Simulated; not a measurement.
# CdK4Se2, PBE: a self-consistent calculation at fixed positions

Program: an electronic-structure code (development build), plane waves with its own PAW datasets. The cell is a known structure type with other elements put in, at an estimated volume. It was generated, and needn't be a real material.

## Input

Lengths are in Å, energies in eV and positions fractional. Keys for the starting density, mixing and convergence are left out.

```yaml
crystal:
  lattice:
    - [3.258355, 5.643635, 0.0]
    - [-3.258355, 5.643635, 0.0]
    - [-3.258355, 1.881208, 10.31784]
  atoms:
    - { symbol: Cd, position: [0.0, 0.0, 0.0] }
    - { symbol: K, position: [0.3921, 0.2158, 0.1763] }
    - { symbol: K, position: [0.6079, 0.7842, 0.8237] }
    - { symbol: Se, position: [0.0884, 0.8232, 0.2652] }
    - { symbol: Se, position: [0.9116, 0.1768, 0.7348] }
    - { symbol: K, position: [0.208, 0.584, 0.624] }
    - { symbol: K, position: [0.792, 0.416, 0.376] }
kpoints:
  mp_grid: { grid: [3, 4, 2], shift: [0.5, 0.0, 0.0] }
magnetization:
  spin_polarized: false
scf:
  occupations: { method: fermi_dirac }
  lower_state_search: "off"
hamiltonian:
  pseudopotentials: { kind: paw }
  xc: pbe
total_charge: 1
basis:
  ecutwfc: 420
```

## Result

- Free energy: -25350.9384 eV per cell, -3621.5626 eV per atom (its zero depends on the PAW datasets)
- Energy extrapolated to zero smearing: -25350.8909 eV per cell
- Valence electrons: 87
- k-points at the start of the run: 14
- Spin: not polarised

Electrons near each atom are the smooth valence density's integral over a sphere (radii in Å: Cd 1.40, K 1.40, Se 1.40). The spheres may overlap, only waves up to 11 Å⁻¹ are summed, and the values aren't ionic charges.

| Atom | Electrons |
|---|---|
| Cd 1 | 18.58 |
| K 2 | 7.77 |
| K 3 | 7.77 |
| Se 4 | 14.80 |
| Se 5 | 14.80 |
| K 6 | 7.76 |
| K 7 | 7.76 |

Long-wave Fourier components of the smooth valence density, as its integral over the cell times exp(-iG·r), in electrons:

| h k l | d, Å | Re | Im |
|---|---|---|---|
| 0 0 1 | 10.318 | 11.8 | 0.00 |
| 0 1 1 | 5.552 | 34.5 | 0.00 |
| 1 0 0 | 5.552 | 34.5 | 0.00 |
| 1 1 0 | 5.552 | 34.5 | 0.00 |
| 0 1 0 | 5.302 | 20.7 | 0.00 |
| 1 0 -1 | 5.302 | 20.7 | 0.00 |
| 1 1 1 | 5.302 | 20.7 | 0.00 |
| 0 0 2 | 5.159 | -18.9 | 0.00 |
| 0 1 2 | 4.560 | -5.42 | 0.00 |
| 1 1 -1 | 4.560 | -5.42 | 0.00 |
| 1 0 1 | 4.560 | -5.42 | 0.00 |
| 0 1 -1 | 4.171 | 16.1 | 0.00 |
| 1 0 -2 | 4.171 | 16.1 | 0.00 |
| 1 1 2 | 4.171 | 16.1 | 0.00 |

This state isn't known to be the ground state.
